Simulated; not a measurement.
# Fe2Lu2F6, PBE: a self-consistent calculation at fixed positions

Program: an electronic-structure code (development build), plane waves with its own PAW datasets. The cell is a known structure type with other elements put in, at an estimated volume. It was generated, and needn't be a real material.

## Input

Lengths are in Å, energies in eV and positions fractional. Keys for the starting density, mixing and convergence are left out.

```yaml
crystal:
  lattice:
    - [2.911029, 5.042049, 0.0]
    - [-2.911029, 5.042049, 0.0]
    - [0.0, -3.361362, 5.367812]
  atoms:
    - { symbol: Fe, position: [0.3565, 0.3565, 0.0695] }
    - { symbol: Fe, position: [0.6435, 0.6435, 0.9305] }
    - { symbol: Lu, position: [0.14696, 0.14696, 0.44088] }
    - { symbol: Lu, position: [0.85304, 0.85304, 0.55912] }
    - { symbol: F, position: [0.56343, 0.95053, 0.73437] }
    - { symbol: F, position: [0.22041, 0.56343, 0.73437] }
    - { symbol: F, position: [0.95053, 0.22041, 0.73437] }
    - { symbol: F, position: [0.43657, 0.04947, 0.26563] }
    - { symbol: F, position: [0.77959, 0.43657, 0.26563] }
    - { symbol: F, position: [0.04947, 0.77959, 0.26563] }
kpoints:
  mp_grid: { grid: [4, 4, 4], shift: [0.0, 0.0, 0.0] }
magnetization:
  spin_polarized: false
scf:
  occupations: { method: cold, width: 0.0445 }
  lower_state_search: "off"
hamiltonian:
  pseudopotentials: { kind: paw }
  xc: pbe
basis:
  ecutwfc: 420
```

## Result

- Free energy: -43275.6267 eV per cell, -4327.5627 eV per atom (its zero depends on the PAW datasets)
- Energy extrapolated to zero smearing: -43275.6222 eV per cell
- Valence electrons: 124
- k-points at the start of the run: 14
- Spin: not polarised

Electrons near each atom are the smooth valence density's integral over a sphere (radii in Å: Fe 1.40, Lu 1.40, F 0.96). The spheres may overlap, only waves up to 11 Å⁻¹ are summed, and the values aren't ionic charges.

| Atom | Electrons |
|---|---|
| Fe 1 | 15.00 |
| Fe 2 | 15.00 |
| Lu 3 | 22.95 |
| Lu 4 | 22.95 |
| F 5 | 6.70 |
| F 6 | 6.70 |
| F 7 | 6.70 |
| F 8 | 6.70 |
| F 9 | 6.70 |
| F 10 | 6.70 |

Long-wave Fourier components of the smooth valence density, as its integral over the cell times exp(-iG·r), in electrons:

| h k l | d, Å | Re | Im |
|---|---|---|---|
| 0 0 1 | 5.368 | -18.2 | 0.00 |
| 1 0 0 | 4.812 | 10.7 | 0.00 |
| 1 1 -1 | 4.812 | 10.7 | 0.00 |
| 0 1 0 | 4.812 | 10.7 | 0.00 |
| 1 0 -1 | 4.273 | -20.9 | 0.00 |
| 1 1 0 | 4.273 | -20.9 | 0.00 |
| 0 1 -1 | 4.273 | -20.9 | 0.00 |
| 0 1 1 | 3.146 | -48.0 | 0.00 |
| 1 0 1 | 3.146 | -48.0 | 0.00 |
| 1 1 -2 | 3.146 | -48.0 | 0.00 |
| 1 -1 0 | 2.911 | 40.9 | 0.00 |
| 2 1 -1 | 2.911 | 40.9 | 0.00 |
| 1 2 -1 | 2.911 | 40.9 | 0.00 |
| 0 1 -2 | 2.714 | -0.37 | 0.00 |

This state isn't known to be the ground state.
